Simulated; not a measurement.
# Ir2, PBE: a self-consistent calculation at fixed positions

Program: an electronic-structure code (development build), plane waves with its own PAW datasets. The system is an isolated atom, molecule or cluster in a periodic box.

## Input

Lengths are in Å, energies in eV and positions fractional. Keys for the starting density, mixing and convergence are left out.

```yaml
crystal:
  lattice:
    - [10.923416, 0.0, 0.0]
    - [0.0, 5.656492, 0.0]
    - [0.0, 0.0, 9.144899]
  atoms:
    - { symbol: Ir, position: [0.773152, 0.827247, 0.378244] }
    - { symbol: Ir, position: [0.561988, 0.807962, 0.556591] }
kpoints:
  mp_grid: { grid: [1, 1, 1], shift: [0.0, 0.0, 0.0] }
magnetization:
  spin_polarized: false
scf:
  occupations: { method: fermi_dirac }
  lower_state_search: "off"
hamiltonian:
  pseudopotentials: { kind: paw }
  xc: pbe
basis:
  ecutwfc: 420
```

## Result

- Free energy: -23858.1200 eV per cell, -11929.0600 eV per atom (its zero depends on the PAW datasets)
- Energy extrapolated to zero smearing: -23857.7593 eV per cell
- Valence electrons: 34
- k-points at the start of the run: 1
- Spin: not polarised

Electrons near each atom are the smooth valence density's integral over a sphere (radii in Å: Ir 1.40). The spheres may overlap, only waves up to 11 Å⁻¹ are summed, and the values aren't ionic charges.

| Atom | Electrons |
|---|---|
| Ir 1 | 15.31 |
| Ir 2 | 15.31 |

Long-wave Fourier components of the smooth valence density, as its integral over the cell times exp(-iG·r), in electrons:

| h k l | d, Å | Re | Im |
|---|---|---|---|
| 1 0 0 | 10.923 | -12.7 | 22.4 |
| 0 0 1 | 9.145 | -26.5 | -5.50 |
| 1 0 1 | 7.012 | 20.0 | -22.6 |
| 1 0 -1 | 7.012 | 3.31 | -10.2 |
| 0 1 0 | 5.657 | 11.7 | 25.9 |
| 2 0 0 | 5.462 | -3.68 | -6.21 |
| 1 1 0 | 5.023 | -20.6 | -1.92 |
| 1 -1 0 | 5.023 | 13.3 | 18.3 |
| 0 1 1 | 4.811 | -5.16 | -23.1 |
| 0 1 -1 | 4.811 | -12.9 | -17.8 |
| 2 0 1 | 4.689 | 6.27 | 18.3 |
| 2 0 -1 | 4.689 | -5.41 | -5.93 |
| 0 0 2 | 4.572 | 10.8 | 4.68 |
| 1 1 1 | 4.403 | 24.3 | 7.46 |

This state isn't known to be the ground state.
